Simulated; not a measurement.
# Pd2SmGe2, PBE: a self-consistent calculation at fixed positions

Program: an electronic-structure code (development build), plane waves with its own PAW datasets. The cell is a known structure type with other elements put in, then strained and with its atoms displaced. It was generated, and needn't be a real material.

## Input

Lengths are in Å, energies in eV and positions fractional. Keys for the starting density, mixing and convergence are left out.

```yaml
crystal:
  lattice:
    - [0.030578, 4.305846, 0.035394]
    - [4.31726, 0.030578, 0.036371]
    - [2.130849, 2.1263, -5.090462]
  atoms:
    - { symbol: Pd, position: [0.789342, 0.247512, 0.492968] }
    - { symbol: Pd, position: [0.250313, 0.759886, 0.482784] }
    - { symbol: Sm, position: [0.002123, 0.981079, 0.021051] }
    - { symbol: Ge, position: [0.375167, 0.391297, 0.224736] }
    - { symbol: Ge, position: [0.621937, 0.627475, 0.74577] }
kpoints:
  mp_grid: { grid: [5, 5, 4], shift: [0.0, 0.0, 0.0] }
magnetization:
  spin_polarized: false
scf:
  occupations: { method: fermi_dirac }
  lower_state_search: "off"
hamiltonian:
  pseudopotentials: { kind: paw }
  xc: pbe
basis:
  ecutwfc: 420
```

## Result

- Free energy: -30779.4643 eV per cell, -6155.8929 eV per atom (its zero depends on the PAW datasets)
- Energy extrapolated to zero smearing: -30779.0315 eV per cell
- Valence electrons: 80
- k-points at the start of the run: 51
- Spin: not polarised

Electrons near each atom are the smooth valence density's integral over a sphere (radii in Å: Pd 1.40, Sm 1.40, Ge 1.40). The spheres may overlap, only waves up to 11 Å⁻¹ are summed, and the values aren't ionic charges.

| Atom | Electrons |
|---|---|
| Pd 1 | 17.43 |
| Pd 2 | 17.45 |
| Sm 3 | 13.63 |
| Ge 4 | 13.24 |
| Ge 5 | 13.18 |

Long-wave Fourier components of the smooth valence density, as its integral over the cell times exp(-iG·r), in electrons:

| h k l | d, Å | Re | Im |
|---|---|---|---|
| 0 0 1 | 5.125 | -16.6 | -3.86 |
| 0 1 0 | 4.002 | -4.46 | 2.24 |
| 1 0 0 | 3.992 | -1.59 | -0.73 |
| 0 1 1 | 3.955 | -5.37 | -0.69 |
| 1 0 1 | 3.946 | -10.0 | -3.04 |
| 1 1 1 | 3.070 | 4.84 | 2.30 |
| 1 -1 0 | 3.027 | 4.90 | 2.53 |
| 0 1 -1 | 2.701 | 17.2 | 0.38 |
| 1 0 -1 | 2.698 | 17.5 | 0.32 |
| 1 1 0 | 2.661 | 29.2 | -2.33 |
| 0 1 2 | 2.658 | 18.4 | 0.27 |
| 1 0 2 | 2.655 | 22.0 | 0.15 |
| 1 -1 1 | 2.607 | 29.0 | -2.18 |
| 1 1 2 | 2.607 | 29.0 | -0.90 |

This state isn't known to be the ground state.
